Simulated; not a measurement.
# PBHgF2, r2SCAN: a self-consistent calculation at fixed positions

Program: an electronic-structure code (development build), plane waves with its own PAW datasets. The cell is a stack of two films. It was generated, and needn't be a real material.

## Input

Lengths are in Å, energies in eV and positions fractional. Keys for the starting density, mixing and convergence are left out.

```yaml
crystal:
  lattice:
    - [3.441761, 0.000799, 0.042073]
    - [1.721573, 3.144429, 0.050135]
    - [0.079638, 0.063601, 6.966437]
  atoms:
    - { symbol: P, position: [0.194914, 0.056466, 0.193378] }
    - { symbol: B, position: [0.862605, 0.686205, 0.097824] }
    - { symbol: Hg, position: [0.978714, 0.987356, 0.664418] }
    - { symbol: F, position: [0.276206, 0.37665, 0.81138] }
    - { symbol: F, position: [0.603315, 0.653329, 0.514352] }
kpoints:
  mp_grid: { grid: [6, 6, 3], shift: [0.0, 0.5, 0.0] }
magnetization:
  spin_polarized: false
scf:
  occupations: { method: fermi_dirac }
  lower_state_search: "off"
hamiltonian:
  pseudopotentials: { kind: paw }
  xc: r2scan
basis:
  ecutwfc: 500
```

## Result

- Free energy: -16359.7208 eV per cell, -3271.9442 eV per atom (its zero depends on the PAW datasets)
- Energy extrapolated to zero smearing: -16359.7128 eV per cell
- Valence electrons: 42
- k-points at the start of the run: 54
- Spin: not polarised

Electrons near each atom are the smooth valence density's integral over a sphere (radii in Å: P 1.39, B 1.15, Hg 1.40, F 0.96). The spheres may overlap, only waves up to 11 Å⁻¹ are summed, and the values aren't ionic charges.

| Atom | Electrons |
|---|---|
| P 1 | 4.43 |
| B 2 | 2.43 |
| Hg 3 | 18.46 |
| F 4 | 6.70 |
| F 5 | 6.71 |

Long-wave Fourier components of the smooth valence density, as its integral over the cell times exp(-iG·r), in electrons:

| h k l | d, Å | Re | Im |
|---|---|---|---|
| 0 0 1 | 6.964 | -9.90 | 17.0 |
| 0 0 2 | 3.482 | -6.21 | -12.2 |
| 0 1 0 | 3.144 | 7.02 | 2.26 |
| 1 1 0 | 3.019 | 7.74 | 0.27 |
| 1 0 0 | 3.018 | 8.59 | -1.12 |
| 0 1 1 | 2.885 | -1.99 | -0.23 |
| 0 1 -1 | 2.846 | -6.75 | -11.0 |
| 1 1 1 | 2.800 | -14.5 | 13.1 |
| 1 0 1 | 2.782 | 0.97 | 2.16 |
| 1 0 -1 | 2.757 | -3.80 | -13.6 |
| 1 1 -1 | 2.740 | -0.78 | -2.27 |
| 0 1 2 | 2.355 | -1.41 | -4.60 |
| 0 0 3 | 2.321 | 0.11 | -0.68 |
| 1 1 2 | 2.315 | -4.88 | -17.0 |

This state isn't known to be the ground state.
